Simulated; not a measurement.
# Cr3AlB4ClBi2O4Tm, a composed functional: a self-consistent calculation at fixed positions

Program: an electronic-structure code (development build), plane waves with its own PAW datasets. The cell is a stack of two films. It was generated, and needn't be a real material.

## Input

Lengths are in Å, energies in eV and positions fractional. Keys for the starting density, mixing and convergence are left out.

```yaml
crystal:
  lattice:
    - [3.483619, -0.011327, -0.111532]
    - [0.01129, -3.312704, 0.085063]
    - [-0.587275, -0.449366, 18.12776]
  atoms:
    - { symbol: Cr, position: [0.821287, 0.284965, 0.322921] }
    - { symbol: Cr, position: [0.829607, 0.791952, 0.083989] }
    - { symbol: Cr, position: [0.833353, 0.815734, 0.220948] }
    - { symbol: Al, position: [0.347957, 0.304403, 0.148612] }
    - { symbol: B, position: [0.313592, 0.792213, 0.01662] }
    - { symbol: B, position: [0.314857, 0.801907, 0.288674] }
    - { symbol: B, position: [0.327926, 0.293786, 0.060475] }
    - { symbol: B, position: [0.326044, 0.316518, 0.252242] }
    - { symbol: Cl, position: [0.927433, 0.639312, 0.906785] }
    - { symbol: Bi, position: [0.446142, 0.153972, 0.419574] }
    - { symbol: Bi, position: [0.444037, 0.133868, 0.769622] }
    - { symbol: O, position: [0.922398, 0.138832, 0.502276] }
    - { symbol: O, position: [0.462971, 0.659075, 0.496832] }
    - { symbol: O, position: [0.955821, 0.145003, 0.689806] }
    - { symbol: O, position: [0.442116, 0.636853, 0.685591] }
    - { symbol: Tm, position: [0.944234, 0.640966, 0.594318] }
kpoints:
  mp_grid: { grid: [5, 5, 1], shift: [0.5, 0.0, 0.0] }
magnetization:
  spin_polarized: false
scf:
  occupations: { method: fermi_dirac }
  lower_state_search: "off"
hamiltonian:
  pseudopotentials: { kind: paw }
  xc: { exchange: rpw86, correlation: pbe }
basis:
  ecutwfc: 420
```

## Result

- Free energy: -52707.0091 eV per cell, -3294.1881 eV per atom (its zero depends on the PAW datasets)
- Energy extrapolated to zero smearing: -52706.7050 eV per cell
- Valence electrons: 141
- k-points at the start of the run: 13
- Spin: not polarised

Electrons near each atom are the smooth valence density's integral over a sphere (radii in Å: Cr 1.40, Al 1.40, B 1.15, Cl 1.28, Bi 1.40, O 0.95, Tm 1.40). The spheres may overlap, only waves up to 11 Å⁻¹ are summed, and the values aren't ionic charges.

| Atom | Electrons |
|---|---|
| Cr 1 | 14.07 |
| Cr 2 | 13.66 |
| Cr 3 | 13.91 |
| Al 4 | 3.42 |
| B 5 | 2.79 |
| B 6 | 3.17 |
| B 7 | 3.27 |
| B 8 | 3.38 |
| Cl 9 | 6.14 |
| Bi 10 | 13.16 |
| Bi 11 | 12.76 |
| O 12 | 5.67 |
| O 13 | 5.69 |
| O 14 | 5.66 |
| O 15 | 5.66 |
| Tm 16 | 20.92 |

Long-wave Fourier components of the smooth valence density, as its integral over the cell times exp(-iG·r), in electrons:

| h k l | d, Å | Re | Im |
|---|---|---|---|
| 0 0 1 | 18.082 | -25.6 | -7.53 |
| 0 0 2 | 9.041 | -7.04 | -16.6 |
| 0 0 3 | 6.027 | 5.92 | -1.20 |
| 0 0 4 | 4.521 | 2.03 | -11.3 |
| 0 0 5 | 3.616 | -3.44 | -6.24 |
| 1 0 0 | 3.478 | 13.7 | 22.8 |
| 1 0 -1 | 3.457 | -16.6 | 2.44 |
| 1 0 1 | 3.375 | 13.0 | -1.91 |
| 1 0 -2 | 3.319 | -3.38 | 18.8 |
| 0 1 0 | 3.309 | 1.84 | 10.7 |
| 0 1 1 | 3.285 | 4.69 | 3.51 |
| 0 1 -1 | 3.227 | 7.96 | 16.9 |
| 1 0 2 | 3.178 | 14.0 | -24.8 |
| 0 1 2 | 3.160 | 25.1 | 19.5 |

This state isn't known to be the ground state.
